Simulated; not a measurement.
# CTl, PBE: a self-consistent calculation at fixed positions

Program: an electronic-structure code (development build), plane waves with its own PAW datasets. The cell is a known structure type with other elements put in, then strained and with its atoms displaced. It was generated, and needn't be a real material.

## Input

Lengths are in Å, energies in eV and positions fractional. Keys for the starting density, mixing and convergence are left out.

```yaml
crystal:
  lattice:
    - [3.413641, 0.116859, 0.002652]
    - [0.116859, 3.371997, -0.028633]
    - [0.002652, -0.028633, 3.391309]
  atoms:
    - { symbol: C, position: [0.972371, 0.031798, 0.015809] }
    - { symbol: Tl, position: [0.477071, 0.471499, 0.502841] }
kpoints:
  mp_grid: { grid: [5, 5, 5], shift: [0.0, 0.5, 0.0] }
magnetization:
  spin_polarized: false
scf:
  occupations: { method: fermi_dirac }
  lower_state_search: "off"
hamiltonian:
  pseudopotentials: { kind: paw }
  xc: pbe
basis:
  ecutwfc: 420
```

## Result

- Free energy: -11689.9295 eV per cell, -5844.9648 eV per atom (its zero depends on the PAW datasets)
- Energy extrapolated to zero smearing: -11689.8974 eV per cell
- Valence electrons: 17
- k-points at the start of the run: 63
- Spin: not polarised

Electrons near each atom are the smooth valence density's integral over a sphere (radii in Å: C 1.06, Tl 1.40). The spheres may overlap, only waves up to 11 Å⁻¹ are summed, and the values aren't ionic charges.

| Atom | Electrons |
|---|---|
| C 1 | 3.08 |
| Tl 2 | 11.17 |

Long-wave Fourier components of the smooth valence density, as its integral over the cell times exp(-iG·r), in electrons:

| h k l | d, Å | Re | Im |
|---|---|---|---|
| 1 0 0 | 3.408 | -5.21 | -0.69 |
| 0 0 1 | 3.391 | -5.25 | -0.11 |
| 0 1 0 | 3.366 | -5.13 | -1.86 |
| 1 1 0 | 2.482 | 6.85 | 1.69 |
| 0 1 -1 | 2.409 | 6.70 | 0.87 |
| 1 0 1 | 2.406 | 6.74 | 0.77 |
| 1 0 -1 | 2.401 | 6.63 | 1.26 |
| 0 1 1 | 2.369 | 6.49 | 0.37 |
| 1 -1 0 | 2.316 | 6.27 | 0.35 |
| 1 1 -1 | 2.013 | -2.64 | -1.22 |
| 1 1 1 | 1.992 | -2.64 | -1.27 |
| 1 -1 1 | 1.925 | -2.68 | 0.43 |
| 1 -1 -1 | 1.901 | -2.69 | 0.46 |
| 2 0 0 | 1.704 | 3.20 | 0.99 |

This state isn't known to be the ground state.
